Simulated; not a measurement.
# In2Cd4Cl4O6, r2SCAN: a self-consistent calculation at fixed positions

Program: an electronic-structure code (development build), plane waves with its own PAW datasets. The cell is a known structure type with other elements put in, at an estimated volume. It was generated, and needn't be a real material.

## Input

Lengths are in Å, energies in eV and positions fractional. Keys for the starting density, mixing and convergence are left out.

```yaml
crystal:
  lattice:
    - [6.333136, 0.0, 0.0]
    - [0.824558, 6.401225, 0.0]
    - [2.877794, 2.598445, 6.865735]
  atoms:
    - { symbol: In, position: [0.22714, 0.23982, 0.75794] }
    - { symbol: In, position: [0.77286, 0.76018, 0.24206] }
    - { symbol: Cd, position: [0.71739, 0.55894, 0.73304] }
    - { symbol: Cd, position: [0.28261, 0.44106, 0.26696] }
    - { symbol: Cd, position: [0.27495, 0.82169, 0.53835] }
    - { symbol: Cd, position: [0.72505, 0.17831, 0.46165] }
    - { symbol: Cl, position: [0.14839, 0.07679, 0.24609] }
    - { symbol: Cl, position: [0.85161, 0.92321, 0.75391] }
    - { symbol: Cl, position: [0.69513, 0.30414, 0.08531] }
    - { symbol: Cl, position: [0.30487, 0.69586, 0.91469] }
    - { symbol: O, position: [0.5112, 0.3359, 0.7027] }
    - { symbol: O, position: [0.4888, 0.6641, 0.2973] }
    - { symbol: O, position: [0.3342, 0.1641, 0.5339] }
    - { symbol: O, position: [0.6658, 0.8359, 0.4661] }
    - { symbol: O, position: [0.0931, 0.5028, 0.6465] }
    - { symbol: O, position: [0.9069, 0.4972, 0.3535] }
kpoints:
  mp_grid: { grid: [3, 3, 3], shift: [0.5, 0.0, 0.5] }
magnetization:
  spin_polarized: false
scf:
  occupations: { method: fermi_dirac }
  lower_state_search: "off"
hamiltonian:
  pseudopotentials: { kind: paw }
  xc: r2scan
basis:
  ecutwfc: 500
```

## Result

- Free energy: -52039.4790 eV per cell, -3252.4674 eV per atom (its zero depends on the PAW datasets)
- Energy extrapolated to zero smearing: -52039.2629 eV per cell
- Valence electrons: 170
- k-points at the start of the run: 14
- Spin: not polarised

Electrons near each atom are the smooth valence density's integral over a sphere (radii in Å: In 1.40, Cd 1.40, Cl 1.28, O 0.95). The spheres may overlap, only waves up to 11 Å⁻¹ are summed, and the values aren't ionic charges.

| Atom | Electrons |
|---|---|
| In 1 | 12.43 |
| In 2 | 12.43 |
| Cd 3 | 18.65 |
| Cd 4 | 18.65 |
| Cd 5 | 18.64 |
| Cd 6 | 18.64 |
| Cl 7 | 6.22 |
| Cl 8 | 6.22 |
| Cl 9 | 6.22 |
| Cl 10 | 6.22 |
| O 11 | 5.70 |
| O 12 | 5.70 |
| O 13 | 5.71 |
| O 14 | 5.71 |
| O 15 | 5.71 |
| O 16 | 5.71 |

Long-wave Fourier components of the smooth valence density, as its integral over the cell times exp(-iG·r), in electrons:

| h k l | d, Å | Re | Im |
|---|---|---|---|
| 0 0 1 | 6.866 | -48.8 | 0.00 |
| 0 1 0 | 5.987 | -21.1 | 0.00 |
| 1 0 0 | 5.896 | -14.3 | 0.00 |
| 0 1 1 | 5.600 | -10.1 | 0.00 |
| 1 0 1 | 5.510 | 3.80 | 0.00 |
| 1 1 1 | 4.758 | 13.7 | 0.00 |
| 1 -1 0 | 4.222 | 7.53 | 0.00 |
| 1 1 0 | 4.180 | 0.73 | 0.00 |
| 0 1 -1 | 3.883 | -11.3 | 0.00 |
| 1 0 -1 | 3.863 | 7.99 | 0.00 |
| 1 1 2 | 3.687 | 30.5 | 0.00 |
| 1 -1 -1 | 3.601 | -4.96 | 0.00 |
| 1 -1 1 | 3.592 | 45.1 | 0.00 |
| 0 1 2 | 3.574 | 40.7 | 0.00 |

This state isn't known to be the ground state.
